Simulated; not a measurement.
# SnTl2As2S6, PBE: a self-consistent calculation at fixed positions

Program: an electronic-structure code (development build), plane waves with its own PAW datasets. The cell is strained, with displaced atoms. It was generated, and needn't be a real material.

## Input

Lengths are in Å, energies in eV and positions fractional. Keys for the starting density, mixing and convergence are left out.

```yaml
crystal:
  lattice:
    - [6.509837, 0.074616, 0.060603]
    - [-3.190299, 5.67792, 0.014614]
    - [0.064994, 0.055622, 7.173202]
  atoms:
    - { symbol: Sn, position: [0.004751, 0.006698, 0.004265] }
    - { symbol: Tl, position: [0.337246, 0.672984, 0.384184] }
    - { symbol: Tl, position: [0.675542, 0.336217, 0.611604] }
    - { symbol: As, position: [0.338692, 0.668083, 0.918324] }
    - { symbol: As, position: [0.688366, 0.352865, 0.059675] }
    - { symbol: S, position: [0.197304, 0.329047, 0.768531] }
    - { symbol: S, position: [0.663277, 0.87505, 0.766508] }
    - { symbol: S, position: [0.128446, 0.792394, 0.772726] }
    - { symbol: S, position: [0.803778, 0.668075, 0.232359] }
    - { symbol: S, position: [0.322219, 0.124917, 0.231718] }
    - { symbol: S, position: [0.856419, 0.20128, 0.231371] }
kpoints:
  mp_grid: { grid: [3, 3, 3], shift: [0.5, 0.5, 0.0] }
magnetization:
  spin_polarized: false
scf:
  occupations: { method: fermi_dirac }
  lower_state_search: "off"
hamiltonian:
  pseudopotentials: { kind: paw }
  xc: pbe
basis:
  ecutwfc: 420
```

## Result

- Free energy: -44039.9057 eV per cell, -4003.6278 eV per atom (its zero depends on the PAW datasets)
- Energy extrapolated to zero smearing: -44039.9054 eV per cell
- Valence electrons: 106
- k-points at the start of the run: 14
- Spin: not polarised

Electrons near each atom are the smooth valence density's integral over a sphere (radii in Å: Sn 1.40, Tl 1.40, As 1.40, S 1.32). The spheres may overlap, only waves up to 11 Å⁻¹ are summed, and the values aren't ionic charges.

| Atom | Electrons |
|---|---|
| Sn 1 | 12.35 |
| Tl 2 | 11.13 |
| Tl 3 | 11.14 |
| As 4 | 14.41 |
| As 5 | 14.18 |
| S 6 | 5.38 |
| S 7 | 5.41 |
| S 8 | 5.42 |
| S 9 | 5.39 |
| S 10 | 5.28 |
| S 11 | 5.41 |

Long-wave Fourier components of the smooth valence density, as the integral over the cell of the density times exp(-iG·r), in electrons:

| h k l | d, Å | Re | Im |
|---|---|---|---|
| 0 0 1 | 7.172 | 23.6 | 1.11 |
| 0 1 0 | 5.714 | -8.26 | 0.77 |
| 1 0 0 | 5.711 | -5.72 | 1.09 |
| 1 -1 0 | 5.601 | -8.45 | 0.41 |
| 1 0 1 | 4.519 | 13.3 | -0.68 |
| 0 1 1 | 4.503 | 1.60 | -1.09 |
| 0 1 -1 | 4.436 | 10.3 | 0.61 |
| 1 -1 1 | 4.432 | 1.86 | -1.30 |
| 1 0 -1 | 4.417 | 3.09 | 1.88 |
| 1 -1 -1 | 4.397 | 12.8 | 0.62 |
| 0 0 2 | 3.586 | 5.51 | 1.56 |
| 1 1 0 | 3.320 | 38.2 | -4.79 |
| 1 -2 0 | 3.256 | 38.0 | 2.03 |
| 2 -1 0 | 3.254 | 38.0 | -4.20 |

This state isn't known to be the ground state.
